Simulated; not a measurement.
# Rh5B4La2, r2SCAN: a self-consistent calculation at fixed positions

Program: an electronic-structure code (development build), plane waves with its own PAW datasets. The cell matches entry 1511759 of the Crystallography Open Database, at 1.001 times its volume per atom.

## Input

Lengths are in Å, energies in eV and positions fractional. Keys for the starting density, mixing and convergence are left out.

```yaml
crystal:
  lattice:
    - [0.0, 4.98320535, 5.67287216]
    - [2.75816715, 0.0, 5.67287216]
    - [2.75816715, 4.98320535, 0.0]
  atoms:
    - { symbol: Rh, position: [0.25, 0.25, 0.25] }
    - { symbol: Rh, position: [0.75, 0.75, 0.75] }
    - { symbol: B, position: [0.4678, 0.7912, 0.2088] }
    - { symbol: B, position: [0.7912, 0.4678, 0.5322] }
    - { symbol: B, position: [0.5322, 0.2088, 0.7912] }
    - { symbol: B, position: [0.2088, 0.5322, 0.4678] }
    - { symbol: La, position: [0.14275, 0.14275, 0.85725] }
    - { symbol: La, position: [0.85725, 0.85725, 0.14275] }
    - { symbol: Rh, position: [0.0, 0.0, 0.5] }
    - { symbol: Rh, position: [0.5, 0.5, 0.0] }
    - { symbol: Rh, position: [0.5, 0.5, 0.5] }
kpoints:
  mp_grid: { grid: [4, 4, 4], shift: [0.0, 0.0, 0.0] }
magnetization:
  spin_polarized: false
scf:
  occupations: { method: fermi_dirac }
  lower_state_search: "off"
hamiltonian:
  pseudopotentials: { kind: paw }
  xc: r2scan
basis:
  ecutwfc: 500
```

## Result

- Free energy: -45240.3402 eV per cell, -4112.7582 eV per atom (its zero depends on the PAW datasets)
- Energy extrapolated to zero smearing: -45240.2757 eV per cell
- Valence electrons: 119
- k-points at the start of the run: 18
- Spin: not polarised

Electrons near each atom are the smooth valence density's integral over a sphere (radii in Å: Rh 1.40, B 1.15, La 1.40). The spheres may overlap, only waves up to 11 Å⁻¹ are summed, and the values aren't ionic charges.

| Atom | Electrons |
|---|---|
| Rh 1 | 16.80 |
| Rh 2 | 16.80 |
| B 3 | 3.02 |
| B 4 | 3.02 |
| B 5 | 3.02 |
| B 6 | 3.02 |
| La 7 | 8.27 |
| La 8 | 8.27 |
| Rh 9 | 16.63 |
| Rh 10 | 16.63 |
| Rh 11 | 16.62 |

Long-wave Fourier components of the smooth valence density, as its integral over the cell times exp(-iG·r), in electrons:

| h k l | d, Å | Re | Im |
|---|---|---|---|
| 1 1 0 | 5.673 | 10.8 | 0.00 |
| 1 0 1 | 4.983 | -32.1 | 0.00 |
| 0 0 1 | 4.441 | -8.42 | 0.00 |
| 0 1 0 | 4.441 | -8.42 | 0.00 |
| 1 0 0 | 4.441 | -8.42 | 0.00 |
| 1 1 1 | 4.441 | -8.42 | 0.00 |
| 0 1 -1 | 3.744 | 10.3 | 0.00 |
| 2 1 1 | 3.744 | 10.3 | 0.00 |
| 1 1 -1 | 2.977 | -15.5 | 0.00 |
| 1 2 0 | 2.977 | -15.5 | 0.00 |
| 2 1 0 | 2.977 | -15.5 | 0.00 |
| 2 2 1 | 2.977 | -15.5 | 0.00 |
| 2 2 0 | 2.836 | 39.4 | 0.00 |
| 1 0 2 | 2.760 | -2.72 | 0.00 |

This state isn't known to be the ground state.
